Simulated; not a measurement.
# Cr4Te4, PBE: a self-consistent calculation at fixed positions

Program: an electronic-structure code (development build), plane waves with its own PAW datasets. The cell matches entry 1525992 of the Crystallography Open Database, at 1.003 times its volume per atom.

## Input

Lengths are in Å, energies in eV and positions fractional. Keys for the starting density, mixing and convergence are left out.

```yaml
crystal:
  lattice:
    - [6.276783, 0.0, 0.0]
    - [0.0, 5.836307, 0.0]
    - [0.0, 0.0, 3.714014]
  atoms:
    - { symbol: Cr, position: [0.189, 0.002, 0.25] }
    - { symbol: Cr, position: [0.811, 0.998, 0.75] }
    - { symbol: Cr, position: [0.689, 0.498, 0.75] }
    - { symbol: Cr, position: [0.311, 0.502, 0.25] }
    - { symbol: Te, position: [0.572, 0.231, 0.25] }
    - { symbol: Te, position: [0.428, 0.769, 0.75] }
    - { symbol: Te, position: [0.072, 0.269, 0.75] }
    - { symbol: Te, position: [0.928, 0.731, 0.25] }
kpoints:
  mp_grid: { grid: [3, 3, 5], shift: [0.0, 0.0, 0.0] }
magnetization:
  spin_polarized: false
scf:
  occupations: { method: fermi_dirac }
  lower_state_search: "off"
hamiltonian:
  pseudopotentials: { kind: paw }
  xc: pbe
basis:
  ecutwfc: 420
```

## Result

- Free energy: -41426.4970 eV per cell, -5178.3121 eV per atom (its zero depends on the PAW datasets)
- Energy extrapolated to zero smearing: -41426.2706 eV per cell
- Valence electrons: 120
- k-points at the start of the run: 12
- Spin: not polarised

Electrons near each atom are the smooth valence density's integral over a sphere (radii in Å: Cr 1.40, Te 1.40). The spheres may overlap, only waves up to 11 Å⁻¹ are summed, and the values aren't ionic charges.

| Atom | Electrons |
|---|---|
| Cr 1 | 13.89 |
| Cr 2 | 13.89 |
| Cr 3 | 13.89 |
| Cr 4 | 13.89 |
| Te 5 | 14.52 |
| Te 6 | 14.52 |
| Te 7 | 14.52 |
| Te 8 | 14.52 |

Long-wave Fourier components of the smooth valence density, as its integral over the cell times exp(-iG·r), in electrons:

| h k l | d, Å | Re | Im |
|---|---|---|---|
| 1 1 0 | 4.274 | 12.0 | 0.00 |
| 1 -1 0 | 4.274 | 12.0 | 0.00 |
| 1 0 1 | 3.196 | -19.2 | 0.00 |
| 1 0 -1 | 3.196 | 19.2 | 0.00 |
| 2 0 0 | 3.138 | -3.83 | 0.00 |
| 0 2 0 | 2.918 | 1.51 | 0.00 |
| 1 1 1 | 2.804 | 31.4 | 0.00 |
| 1 1 -1 | 2.804 | -31.4 | 0.00 |
| 1 -1 1 | 2.804 | -31.4 | 0.00 |
| 1 -1 -1 | 2.804 | 31.4 | 0.00 |
| 2 1 0 | 2.764 | -27.4 | 0.00 |
| 2 -1 0 | 2.764 | 27.4 | 0.00 |
| 1 2 0 | 2.646 | 2.65 | 0.00 |
| 1 -2 0 | 2.646 | -2.65 | 0.00 |

This state isn't known to be the ground state.
